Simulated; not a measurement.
# O3VSr2, a composed functional: a self-consistent calculation at fixed positions

Program: an electronic-structure code (development build), plane waves with its own PAW datasets. The cell is a known structure type with other elements put in, at an estimated volume. It was generated, and needn't be a real material.

## Input

Lengths are in Å, energies in eV and positions fractional. Keys for the starting density, mixing and convergence are left out.

```yaml
crystal:
  lattice:
    - [0.0, 3.524548, 0.0]
    - [3.968726, 0.0, 0.0]
    - [1.984363, 1.762274, -6.397268]
  atoms:
    - { symbol: O, position: [0.0, 0.5, 0.0] }
    - { symbol: V, position: [0.0, 0.0, 0.0], spin: 2.0 }
    - { symbol: O, position: [0.161, 0.161, 0.678] }
    - { symbol: O, position: [0.839, 0.839, 0.322] }
    - { symbol: Sr, position: [0.353, 0.353, 0.294] }
    - { symbol: Sr, position: [0.647, 0.647, 0.706] }
kpoints:
  mp_grid: { grid: [5, 5, 3], shift: [0, 0, 0] }
magnetization:
  spin_polarized: true
scf:
  occupations: { method: fermi_dirac }
hamiltonian:
  pseudopotentials: { kind: paw }
  xc:
    exchange: pbe
    correlation: pbe
    exx: { coeff: 0.262, omega: 0.127 }
basis:
  ecutwfc: 420
```

## Result

- Free energy: -11714.3469 eV per cell, -1952.3912 eV per atom (its zero depends on the PAW datasets)
- Energy extrapolated to zero smearing: -11714.3340 eV per cell
- Valence electrons: 51
- k-points at the start of the run: 38
- Spin: collinear
- Total spin moment of the cell: about 2.2 μB

Electrons near each atom are the smooth valence density's integral over a sphere (radii in Å: O 0.95, V 1.40, Sr 1.40). The spheres may overlap, only waves up to 11 Å⁻¹ are summed, and the values aren't ionic charges. The spin moments are the program's own, from other spheres that don't overlap.

| Atom | Electrons | Spin moment, μB |
|---|---|---|
| O 1 | 5.79 | 0.02 |
| V 2 | 12.46 | 1.54 |
| O 3 | 5.69 | 0.01 |
| O 4 | 5.69 | 0.01 |
| Sr 5 | 8.13 | 0.00 |
| Sr 6 | 8.13 | 0.00 |

Long-wave Fourier components of the smooth valence density, as its integral over the cell times exp(-iG·r), in electrons:

| h k l | d, Å | Re | Im |
|---|---|---|---|
| 0 0 1 | 6.397 | 7.78 | 0.00 |
| 0 1 0 | 3.791 | 2.80 | 0.00 |
| 0 1 1 | 3.791 | 2.80 | 0.00 |
| 1 0 0 | 3.398 | 12.5 | 0.00 |
| 1 0 1 | 3.398 | 12.5 | 0.00 |
| 0 0 2 | 3.199 | -1.08 | 0.00 |
| 0 1 2 | 2.905 | 3.05 | 0.00 |
| 0 1 -1 | 2.905 | 3.05 | 0.00 |
| 1 0 2 | 2.717 | 11.1 | 0.00 |
| 1 0 -1 | 2.717 | 11.1 | 0.00 |
| 1 1 1 | 2.635 | 19.5 | 0.00 |
| 1 -1 0 | 2.635 | 19.5 | 0.00 |
| 1 1 0 | 2.437 | -2.21 | 0.00 |
| 1 1 2 | 2.437 | -2.21 | 0.00 |

This state isn't known to be the ground state.
